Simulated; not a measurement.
# Ge2Ba2Al2H2, r2SCAN: a self-consistent calculation at fixed positions

Program: an electronic-structure code (development build), plane waves with its own PAW datasets. The cell is a crystal's, with a point defect. It was generated, and needn't be a real material.

## Input

Lengths are in Å, energies in eV and positions fractional. Keys for the starting density, mixing and convergence are left out.

```yaml
crystal:
  lattice:
    - [6.835764, 3.992307, 0.1424]
    - [-2.115312, 3.709504, -0.059289]
    - [0.121066, -0.012292, 4.926664]
  atoms:
    - { symbol: Ge, position: [0.027704, 0.985089, 0.97649] }
    - { symbol: Ba, position: [0.515134, 0.53887, 0.966415] }
    - { symbol: Al, position: [0.321088, 0.002623, 0.537933] }
    - { symbol: Al, position: [0.849866, 0.520065, 0.469394] }
    - { symbol: Ge, position: [0.156807, 0.486442, 0.481796] }
    - { symbol: Ba, position: [0.63424, 0.021551, 0.47634] }
    - { symbol: H, position: [0.353227, 0.026635, 0.877539] }
    - { symbol: H, position: [0.839792, 0.50414, 0.901034] }
kpoints:
  mp_grid: { grid: [3, 4, 4], shift: [0.0, 0.0, 0.0] }
magnetization:
  spin_polarized: false
scf:
  occupations: { method: fermi_dirac }
  lower_state_search: "off"
hamiltonian:
  pseudopotentials: { kind: paw }
  xc: r2scan
basis:
  ecutwfc: 500
```

## Result

- Free energy: -21641.7595 eV per cell, -2705.2199 eV per atom (its zero depends on the PAW datasets)
- Energy extrapolated to zero smearing: -21641.6872 eV per cell
- Valence electrons: 56
- k-points at the start of the run: 26
- Spin: not polarised

Electrons near each atom are the smooth valence density's integral over a sphere (radii in Å: Ge 1.40, Ba 1.40, Al 1.40, H 0.66). The spheres may overlap, only waves up to 11 Å⁻¹ are summed, and the values aren't ionic charges.

| Atom | Electrons |
|---|---|
| Ge 1 | 12.38 |
| Ba 2 | 7.49 |
| Al 3 | 2.43 |
| Al 4 | 2.13 |
| Ge 5 | 12.94 |
| Ba 6 | 7.77 |
| H 7 | 0.68 |
| H 8 | 0.56 |

Long-wave Fourier components of the smooth valence density, as the integral over the cell of the density times exp(-iG·r), in electrons:

| h k l | d, Å | Re | Im |
|---|---|---|---|
| 1 0 0 | 7.911 | 6.70 | -6.38 |
| 0 0 1 | 4.923 | -2.29 | 1.94 |
| 0 1 0 | 4.269 | -0.02 | 0.73 |
| 1 0 1 | 4.253 | 3.18 | 3.99 |
| 1 0 -1 | 4.110 | 2.75 | 4.12 |
| 2 0 0 | 3.956 | 8.71 | -16.4 |
| 1 1 0 | 3.774 | 3.62 | 7.03 |
| 1 -1 0 | 3.739 | 4.56 | 7.21 |
| 0 1 -1 | 3.272 | 12.7 | 1.44 |
| 0 1 1 | 3.180 | 12.0 | 4.63 |
| 2 0 1 | 3.143 | 15.3 | 11.0 |
| 1 -1 1 | 3.042 | 22.1 | -10.3 |
| 2 0 -1 | 3.027 | 18.2 | 6.36 |
| 1 1 -1 | 3.006 | 18.0 | -14.6 |

This state isn't known to be the ground state.
